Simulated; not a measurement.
# Bi2W2O8, a composed functional: a self-consistent calculation at fixed positions

Program: an electronic-structure code (development build), plane waves with its own PAW datasets. The cell is a known structure type with other elements put in, at an estimated volume. It was generated, and needn't be a real material.

## Input

Lengths are in Å, energies in eV and positions fractional. Keys for the starting density, mixing and convergence are left out.

```yaml
crystal:
  lattice:
    - [0.0, 5.52542686, 0.0]
    - [5.52542686, 0.0, 0.0]
    - [2.76271343, 2.76271343, -6.08647611]
  atoms:
    - { symbol: Bi, position: [0.875, 0.625, 0.75] }
    - { symbol: Bi, position: [0.125, 0.375, 0.25] }
    - { symbol: W, position: [0.375, 0.125, 0.75] }
    - { symbol: W, position: [0.625, 0.875, 0.25] }
    - { symbol: O, position: [0.157, 0.2817, 0.9142] }
    - { symbol: O, position: [0.7817, 0.9288, 0.4142] }
    - { symbol: O, position: [0.4288, 0.8041, 0.9142] }
    - { symbol: O, position: [0.3041, 0.657, 0.4142] }
    - { symbol: O, position: [0.843, 0.7183, 0.0858] }
    - { symbol: O, position: [0.2183, 0.0712, 0.5858] }
    - { symbol: O, position: [0.5712, 0.1959, 0.0858] }
    - { symbol: O, position: [0.6959, 0.343, 0.5858] }
kpoints:
  mp_grid: { grid: [4, 4, 3], shift: [0.0, 0.0, 0.0] }
magnetization:
  spin_polarized: false
scf:
  occupations: { method: fermi_dirac }
  lower_state_search: "off"
hamiltonian:
  pseudopotentials: { kind: paw }
  xc: { exchange: { rpbe: 0.22, pbe: 0.78 }, correlation: pbe }
basis:
  ecutwfc: 420
```

## Result

- Free energy: -50117.4023 eV per cell, -4176.4502 eV per atom (its zero depends on the PAW datasets)
- Energy extrapolated to zero smearing: -50117.2992 eV per cell
- Valence electrons: 106
- k-points at the start of the run: 26
- Spin: not polarised

Electrons near each atom are the smooth valence density's integral over a sphere (radii in Å: Bi 1.40, W 1.40, O 0.95). The spheres may overlap, only waves up to 11 Å⁻¹ are summed, and the values aren't ionic charges.

| Atom | Electrons |
|---|---|
| Bi 1 | 12.43 |
| Bi 2 | 12.43 |
| W 3 | 13.71 |
| W 4 | 13.71 |
| O 5 | 5.71 |
| O 6 | 5.71 |
| O 7 | 5.71 |
| O 8 | 5.71 |
| O 9 | 5.71 |
| O 10 | 5.71 |
| O 11 | 5.71 |
| O 12 | 5.71 |

Long-wave Fourier components of the smooth valence density, as its integral over the cell times exp(-iG·r), in electrons:

| h k l | d, Å | Re | Im |
|---|---|---|---|
| 0 1 0 | 5.031 | 4.19 | 0.00 |
| 0 1 1 | 5.031 | 4.19 | 0.00 |
| 1 0 0 | 5.031 | -4.20 | 0.00 |
| 1 0 1 | 5.031 | 4.19 | 0.00 |
| 1 1 0 | 3.288 | -33.6 | 0.00 |
| 1 1 2 | 3.288 | 33.6 | 0.00 |
| 1 -1 1 | 3.288 | 33.6 | 0.00 |
| 1 -1 -1 | 3.288 | -33.6 | 0.00 |
| 0 1 2 | 3.271 | -7.05 | 0.00 |
| 0 1 -1 | 3.271 | -7.05 | 0.00 |
| 1 0 2 | 3.271 | 7.05 | 0.00 |
| 1 0 -1 | 3.271 | -7.05 | 0.00 |
| 0 0 2 | 3.043 | -13.4 | 0.00 |
| 0 2 1 | 2.763 | 8.39 | 0.00 |

This state isn't known to be the ground state.
